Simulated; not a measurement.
# V2Co2O6, PBE +U: a self-consistent calculation at fixed positions

Program: an electronic-structure code (development build), plane waves with its own PAW datasets. The cell is a known structure type with other elements put in, at an estimated volume. It was generated, and needn't be a real material.

## Input

Lengths are in Å, energies in eV and positions fractional. Keys for the starting density, mixing and convergence are left out.

```yaml
crystal:
  lattice:
    - [5.08847843, 0.0, 0.0]
    - [2.54423971, -4.81727297, 0.0]
    - [0.0, 0.0, -5.03846872]
  atoms:
    - { symbol: V, position: [0.3263, 0.3474, 0.0], spin: 2.0 }
    - { symbol: V, position: [0.6737, 0.6526, 0.0], spin: -2.0 }
    - { symbol: Co, position: [0.1887, 0.6226, 0.5], spin: 3.0 }
    - { symbol: Co, position: [0.8113, 0.3774, 0.5], spin: -3.0 }
    - { symbol: O, position: [0.5, 0.5, 0.752] }
    - { symbol: O, position: [0.0, 0.5, 0.248] }
    - { symbol: O, position: [0.5, 0.5, 0.248] }
    - { symbol: O, position: [0.0, 0.5, 0.752] }
    - { symbol: O, position: [0.0, 0.0, 0.5] }
    - { symbol: O, position: [0.5, 0.0, 0.0] }
kpoints:
  mp_grid: { grid: [4, 4, 4], shift: [0.0, 0.5, 0.0] }
magnetization:
  spin_polarized: true
scf:
  occupations: { method: gaussian, width: 0.0984 }
hamiltonian:
  pseudopotentials: { kind: paw }
  xc: pbe
  hubbard:
    projectors: all-electron-ortho-atomic
    sites:
      - { species: Co, l: d, u_eff: 3.45 }
      - { species: V, l: d, u_eff: 6.92 }
basis:
  ecutwfc: 420
```

## Result

- Free energy: -19467.2874 eV per cell, -1946.7287 eV per atom (its zero depends on the PAW datasets)
- Energy extrapolated to zero smearing: -19467.2874 eV per cell
- Valence electrons: 96
- k-points at the start of the run: 18
- Spin: collinear
- Total spin moment of the cell: about 2.0 μB

Electrons near each atom are the smooth valence density's integral over a sphere (radii in Å: V 1.40, Co 1.39, O 0.95). The spheres may overlap, only waves up to 11 Å⁻¹ are summed, and the values aren't ionic charges. The spin moments are the program's own, from other spheres that don't overlap.

| Atom | Electrons | Spin moment, μB |
|---|---|---|
| V 1 | 13.72 | 1.19 |
| V 2 | 13.71 | 1.07 |
| Co 3 | 17.77 | 2.15 |
| Co 4 | 17.71 | -2.62 |
| O 5 | 5.89 | -0.08 |
| O 6 | 5.89 | -0.08 |
| O 7 | 5.89 | -0.08 |
| O 8 | 5.89 | -0.08 |
| O 9 | 5.63 | -0.34 |
| O 10 | 5.95 | -0.17 |

Long-wave Fourier components of the smooth valence density, as the integral over the cell of the density times exp(-iG·r), in electrons:

| h k l | d, Å | Re | Im |
|---|---|---|---|
| 0 0 1 | 5.038 | -8.31 | 0.00 |
| 0 1 0 | 4.817 | -43.9 | 0.01 |
| 1 0 0 | 4.500 | 1.59 | -0.07 |
| 1 1 0 | 4.500 | 1.59 | 0.07 |
| 0 1 1 | 3.482 | 8.38 | -0.06 |
| 0 1 -1 | 3.482 | 8.38 | -0.06 |
| 1 0 1 | 3.356 | -27.6 | 0.03 |
| 1 0 -1 | 3.356 | -27.6 | 0.03 |
| 1 1 1 | 3.356 | -27.6 | -0.03 |
| 1 1 -1 | 3.356 | -27.6 | -0.03 |
| 1 2 0 | 2.716 | -6.48 | -0.05 |
| 1 -1 0 | 2.716 | -6.48 | 0.05 |
| 2 1 0 | 2.544 | 28.9 | 0.00 |
| 0 0 2 | 2.519 | 28.8 | 0.00 |

This state isn't known to be the ground state.
